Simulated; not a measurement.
# RuTi, r2SCAN: a self-consistent calculation at fixed positions

Program: an electronic-structure code (development build), plane waves with its own PAW datasets. The cell is disordered. It was generated, and needn't be a real material.

## Input

Lengths are in Å, energies in eV and positions fractional. Keys for the starting density, mixing and convergence are left out.

```yaml
crystal:
  lattice:
    - [2.972342, 0.640492, -0.049556]
    - [0.177197, 3.064008, 0.08185]
    - [0.580933, 0.326898, 3.205207]
  atoms:
    - { symbol: Ru, position: [0.494128, 0.720482, 0.899542] }
    - { symbol: Ti, position: [0.053047, 0.25845, 0.398084] }
kpoints:
  mp_grid: { grid: [6, 6, 6], shift: [0.0, 0.0, 0.5] }
magnetization:
  spin_polarized: false
scf:
  occupations: { method: gaussian, width: 0.013 }
  lower_state_search: "off"
hamiltonian:
  pseudopotentials: { kind: paw }
  xc: r2scan
basis:
  ecutwfc: 500
```

## Result

- Free energy: -8395.8700 eV per cell, -4197.9350 eV per atom (its zero depends on the PAW datasets)
- Energy extrapolated to zero smearing: -8395.8699 eV per cell
- Valence electrons: 28
- k-points at the start of the run: 108
- Spin: not polarised

Electrons near each atom are the smooth valence density's integral over a sphere (radii in Å: Ru 1.40, Ti 1.40). The spheres may overlap, only waves up to 11 Å⁻¹ are summed, and the values aren't ionic charges.

| Atom | Electrons |
|---|---|
| Ru 1 | 15.48 |
| Ti 2 | 11.39 |

Long-wave Fourier components of the smooth valence density, as the integral over the cell of the density times exp(-iG·r), in electrons:

| h k l | d, Å | Re | Im |
|---|---|---|---|
| 0 0 1 | 3.207 | 2.16 | 1.48 |
| 0 1 0 | 2.947 | -2.15 | 2.20 |
| 1 0 0 | 2.898 | -2.68 | -2.68 |
| 1 1 0 | 2.383 | -0.57 | -12.8 |
| 1 0 1 | 2.330 | -11.2 | -6.22 |
| 0 1 1 | 2.278 | -8.20 | 9.45 |
| 1 1 1 | 2.125 | 3.52 | 0.85 |
| 0 1 -1 | 2.075 | 5.81 | 9.33 |
| 1 0 -1 | 2.007 | -7.45 | 7.16 |
| 1 -1 0 | 1.850 | 1.91 | 9.02 |
| 1 1 -1 | 1.754 | 1.59 | -2.01 |
| 1 -1 1 | 1.628 | -0.48 | 0.07 |
| 0 0 2 | 1.604 | 2.06 | 6.67 |
| 1 -1 -1 | 1.577 | -0.19 | 0.51 |

This state isn't known to be the ground state.
